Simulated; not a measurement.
# Fe2C2O6, r2SCAN +U: a self-consistent calculation at fixed positions

Program: an electronic-structure code (development build), plane waves with its own PAW datasets. The cell matches entry 9015606 of the Crystallography Open Database, at 1.047 times its volume per atom.

## Input

Lengths are in Å, energies in eV and positions fractional. Keys for the starting density, mixing and convergence are left out.

```yaml
crystal:
  lattice:
    - [2.2111341, 1.27659865, 4.2614926]
    - [-2.2111341, 1.27659865, 4.2614926]
    - [0.0, -2.5531973, 4.2614926]
  atoms:
    - { symbol: Fe, position: [0.0, 0.0, 0.0] }
    - { symbol: Fe, position: [0.5, 0.5, 0.5] }
    - { symbol: C, position: [0.25, 0.25, 0.25] }
    - { symbol: C, position: [0.75, 0.75, 0.75] }
    - { symbol: O, position: [0.539, 0.961, 0.25] }
    - { symbol: O, position: [0.25, 0.539, 0.961] }
    - { symbol: O, position: [0.961, 0.25, 0.539] }
    - { symbol: O, position: [0.461, 0.039, 0.75] }
    - { symbol: O, position: [0.75, 0.461, 0.039] }
    - { symbol: O, position: [0.039, 0.75, 0.461] }
kpoints:
  mp_grid: { grid: [5, 5, 5], shift: [0.0, 0.0, 0.0] }
magnetization:
  spin_polarized: false
scf:
  occupations: { method: methfessel_paxton, width: 0.2256 }
  lower_state_search: "off"
hamiltonian:
  pseudopotentials: { kind: paw }
  xc: r2scan
  hubbard: { projectors: atomic, sites: [{ species: Fe, l: d, u_eff: 1.69 }] }
basis:
  ecutwfc: 500
```

## Result

- Free energy: -12880.6690 eV per cell, -1288.0669 eV per atom (its zero depends on the PAW datasets)
- Energy extrapolated to zero smearing: -12880.6690 eV per cell
- Valence electrons: 76
- k-points at the start of the run: 19
- Spin: not polarised

Electrons near each atom are the smooth valence density's integral over a sphere (radii in Å: Fe 1.40, C 1.06, O 0.95). The spheres may overlap, only waves up to 11 Å⁻¹ are summed, and the values aren't ionic charges.

| Atom | Electrons |
|---|---|
| Fe 1 | 17.12 |
| Fe 2 | 17.12 |
| C 3 | 6.08 |
| C 4 | 6.08 |
| O 5 | 6.12 |
| O 6 | 6.12 |
| O 7 | 6.12 |
| O 8 | 6.12 |
| O 9 | 6.12 |
| O 10 | 6.12 |

Eigenvalues of the Hubbard occupation matrices (for one spin):

- Fe 1 3d: 0.30 0.30 0.98 0.98 0.98
- Fe 2 3d: 0.30 0.30 0.98 0.98 0.98

Long-wave Fourier components of the smooth valence density, as its integral over the cell times exp(-iG·r), in electrons:

| h k l | d, Å | Re | Im |
|---|---|---|---|
| 0 1 1 | 3.285 | 14.7 | 0.00 |
| 1 1 0 | 3.285 | 14.7 | 0.00 |
| 1 0 1 | 3.285 | 14.7 | 0.00 |
| 1 2 1 | 2.454 | 27.2 | 0.00 |
| 1 1 2 | 2.454 | 27.2 | 0.00 |
| 2 1 1 | 2.454 | 27.2 | 0.00 |
| 0 1 -1 | 2.211 | 11.7 | 0.00 |
| 1 0 -1 | 2.211 | 11.7 | 0.00 |
| 1 -1 0 | 2.211 | 11.7 | 0.00 |
| 2 2 2 | 2.131 | -4.34 | 0.00 |
| 0 2 1 | 1.963 | 14.3 | 0.00 |
| 1 2 0 | 1.963 | -14.3 | 0.00 |
| 2 1 0 | 1.963 | 14.3 | 0.00 |
| 0 1 2 | 1.963 | -14.3 | 0.00 |

This state isn't known to be the ground state.
